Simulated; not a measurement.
# PrBr6LiRb2, a composed functional: a self-consistent calculation at fixed positions

Program: an electronic-structure code (development build), plane waves with its own PAW datasets. The cell is a known structure type with other elements put in, at an estimated volume. It was generated, and needn't be a real material.

## Input

Lengths are in Å, energies in eV and positions fractional. Keys for the starting density, mixing and convergence are left out.

```yaml
crystal:
  lattice:
    - [0.0, 7.69000216, 0.0]
    - [7.69000216, 0.0, 0.0]
    - [3.84500108, 3.84500108, -5.50955339]
  atoms:
    - { symbol: Pr, position: [0.0, 0.0, 0.0] }
    - { symbol: Br, position: [0.2501, 0.2501, 0.4998] }
    - { symbol: Br, position: [0.7499, 0.7499, 0.5002] }
    - { symbol: Li, position: [0.5, 0.5, 0.0] }
    - { symbol: Br, position: [0.2507, 0.2507, 0.0] }
    - { symbol: Br, position: [0.2507, 0.7493, 0.0] }
    - { symbol: Br, position: [0.7493, 0.7493, 0.0] }
    - { symbol: Br, position: [0.7493, 0.2507, 0.0] }
    - { symbol: Rb, position: [0.75, 0.25, 0.5] }
    - { symbol: Rb, position: [0.25, 0.75, 0.5] }
kpoints:
  mp_grid: { grid: [3, 3, 3], shift: [0.0, 0.0, 0.5] }
magnetization:
  spin_polarized: false
scf:
  occupations: { method: fermi_dirac, width: 0.0127 }
  lower_state_search: "off"
hamiltonian:
  pseudopotentials: { kind: paw }
  xc:
    exchange: { pbe: { weight: 1.0, kappa: 0.841, mu: 0.2313 } }
    correlation: { pbe: { weight: 1.0, beta: 0.0665 } }
basis:
  ecutwfc: 420
```

## Result

- Free energy: -30459.3176 eV per cell, -3045.9318 eV per atom (its zero depends on the PAW datasets)
- Energy extrapolated to zero smearing: -30459.2957 eV per cell
- Valence electrons: 76
- k-points at the start of the run: 6
- Spin: not polarised

Electrons near each atom are the smooth valence density's integral over a sphere (radii in Å: Pr 1.40, Br 1.40, Li 1.40, Rb 1.40). The spheres may overlap, only waves up to 11 Å⁻¹ are summed, and the values aren't ionic charges.

| Atom | Electrons |
|---|---|
| Pr 1 | 10.57 |
| Br 2 | 6.15 |
| Br 3 | 6.15 |
| Li 4 | 2.54 |
| Br 5 | 6.16 |
| Br 6 | 6.16 |
| Br 7 | 6.16 |
| Br 8 | 6.16 |
| Rb 9 | 7.43 |
| Rb 10 | 7.43 |

Long-wave Fourier components of the smooth valence density, as its integral over the cell times exp(-iG·r), in electrons:

| h k l | d, Å | Re | Im |
|---|---|---|---|
| 0 1 0 | 6.306 | 7.74 | 0.00 |
| 0 1 1 | 6.306 | 7.74 | 0.00 |
| 1 0 0 | 6.306 | 7.74 | 0.00 |
| 1 0 1 | 6.306 | 7.74 | 0.00 |
| 0 0 1 | 5.510 | 9.46 | 0.00 |
| 1 1 1 | 5.438 | 9.39 | 0.00 |
| 1 -1 0 | 5.438 | 9.39 | 0.00 |
| 1 1 0 | 3.870 | 12.0 | 0.00 |
| 1 1 2 | 3.870 | 12.0 | 0.00 |
| 1 -1 1 | 3.870 | 12.0 | 0.00 |
| 1 -1 -1 | 3.870 | 12.0 | 0.00 |
| 0 2 1 | 3.845 | 11.9 | 0.00 |
| 2 0 1 | 3.845 | 11.9 | 0.00 |
| 0 1 2 | 3.314 | 4.47 | 0.00 |

This state isn't known to be the ground state.
